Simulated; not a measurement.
# SmH2, PBE: a self-consistent calculation at fixed positions

Program: an electronic-structure code (development build), plane waves with its own PAW datasets. The cell is a known structure type with other elements put in, then strained and with its atoms displaced. It was generated, and needn't be a real material.

## Input

Lengths are in Å, energies in eV and positions fractional. Keys for the starting density, mixing and convergence are left out.

```yaml
crystal:
  lattice:
    - [-0.00289, 2.754376, 2.753195]
    - [2.750931, -0.005025, 2.755329]
    - [2.748575, 2.754155, -0.002669]
  atoms:
    - { symbol: Sm, position: [0.029688, 0.018478, 0.981229] }
    - { symbol: H, position: [0.246363, 0.261851, 0.239498] }
    - { symbol: H, position: [0.756424, 0.773209, 0.73421] }
kpoints:
  mp_grid: { grid: [6, 6, 6], shift: [0.5, 0.0, 0.0] }
magnetization:
  spin_polarized: false
scf:
  occupations: { method: fermi_dirac }
  lower_state_search: "off"
hamiltonian:
  pseudopotentials: { kind: paw }
  xc: pbe
basis:
  ecutwfc: 420
```

## Result

- Free energy: -8273.5487 eV per cell, -2757.8496 eV per atom (its zero depends on the PAW datasets)
- Energy extrapolated to zero smearing: -8273.1813 eV per cell
- Valence electrons: 18
- k-points at the start of the run: 108
- Spin: not polarised

Electrons near each atom are the smooth valence density's integral over a sphere (radii in Å: Sm 1.40, H 0.66). The spheres may overlap, only waves up to 11 Å⁻¹ are summed, and the values aren't ionic charges.

| Atom | Electrons |
|---|---|
| Sm 1 | 13.64 |
| H 2 | 0.67 |
| H 3 | 0.66 |

Long-wave Fourier components of the smooth valence density, as the integral over the cell of the density times exp(-iG·r), in electrons:

| h k l | d, Å | Re | Im |
|---|---|---|---|
| 0 1 0 | 3.184 | 9.14 | -1.07 |
| 1 0 0 | 3.181 | 9.03 | -1.69 |
| 0 0 1 | 3.181 | 9.04 | 1.07 |
| 1 1 1 | 3.177 | 8.88 | -1.67 |
| 1 0 1 | 2.757 | 6.52 | -0.66 |
| 1 1 0 | 2.756 | 6.18 | -2.22 |
| 0 1 1 | 2.751 | 6.52 | 0.06 |
| 0 1 -1 | 1.951 | 5.69 | -1.32 |
| 1 -1 0 | 1.949 | 5.82 | -0.25 |
| 2 1 1 | 1.947 | 5.48 | -1.82 |
| 1 0 -1 | 1.947 | 5.59 | -1.55 |
| 1 2 1 | 1.947 | 5.58 | -1.58 |
| 1 1 2 | 1.946 | 5.80 | -0.28 |
| 1 -1 1 | 1.664 | 3.46 | 0.16 |

This state isn't known to be the ground state. Spin polarisation was switched off, and a magnetic state may lie much lower.
